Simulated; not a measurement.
# PbPd2Y, a composed functional: a self-consistent calculation at fixed positions

Program: an electronic-structure code (development build), plane waves with its own PAW datasets. The cell matches entry 1523930 of the Crystallography Open Database, at 1.015 times its volume per atom.

## Input

Lengths are in Å, energies in eV and positions fractional. Keys for the starting density, mixing and convergence are left out.

```yaml
crystal:
  lattice:
    - [0.0, 3.409771, 3.409771]
    - [3.409771, 0.0, 3.409771]
    - [3.409771, 3.409771, 0.0]
  atoms:
    - { symbol: Pb, position: [0.0, 0.0, 0.0] }
    - { symbol: Pd, position: [0.25, 0.25, 0.25] }
    - { symbol: Pd, position: [0.75, 0.75, 0.75] }
    - { symbol: "Y", position: [0.5, 0.5, 0.5] }
kpoints:
  mp_grid: { grid: [5, 5, 5], shift: [0.0, 0.0, 0.0] }
magnetization:
  spin_polarized: false
scf:
  occupations: { method: fermi_dirac }
  lower_state_search: "off"
hamiltonian:
  pseudopotentials: { kind: paw }
  xc: { exchange: { slater: 0.25, b88: 0.75 }, correlation: lda }
basis:
  ecutwfc: 420
```

## Result

- Free energy: -29790.2564 eV per cell, -7447.5641 eV per atom (its zero depends on the PAW datasets)
- Energy extrapolated to zero smearing: -29790.2286 eV per cell
- Valence electrons: 61
- k-points at the start of the run: 10
- Spin: not polarised

Electrons near each atom are the smooth valence density's integral over a sphere (radii in Å: Pb 1.40, Pd 1.40, Y 1.40). The spheres may overlap, only waves up to 11 Å⁻¹ are summed, and the values aren't ionic charges.

| Atom | Electrons |
|---|---|
| Pb 1 | 12.21 |
| Pd 2 | 17.37 |
| Pd 3 | 17.37 |
| Y 4 | 8.96 |

Long-wave Fourier components of the smooth valence density, as its integral over the cell times exp(-iG·r), in electrons:

| h k l | d, Å | Re | Im |
|---|---|---|---|
| 0 0 1 | 3.937 | 2.67 | 0.00 |
| 0 1 0 | 3.937 | 2.67 | 0.00 |
| 1 0 0 | 3.937 | 2.67 | 0.00 |
| 1 1 1 | 3.937 | 2.67 | 0.00 |
| 0 1 1 | 3.410 | -11.2 | 0.00 |
| 1 0 1 | 3.410 | -11.2 | 0.00 |
| 1 1 0 | 3.410 | -11.2 | 0.00 |
| 0 1 -1 | 2.411 | 28.6 | 0.00 |
| 1 0 -1 | 2.411 | 28.6 | 0.00 |
| 1 1 2 | 2.411 | 28.6 | 0.00 |
| 1 2 1 | 2.411 | 28.6 | 0.00 |
| 1 -1 0 | 2.411 | 28.6 | 0.00 |
| 2 1 1 | 2.411 | 28.6 | 0.00 |
| 0 1 2 | 2.056 | 1.46 | 0.00 |

This state isn't known to be the ground state.
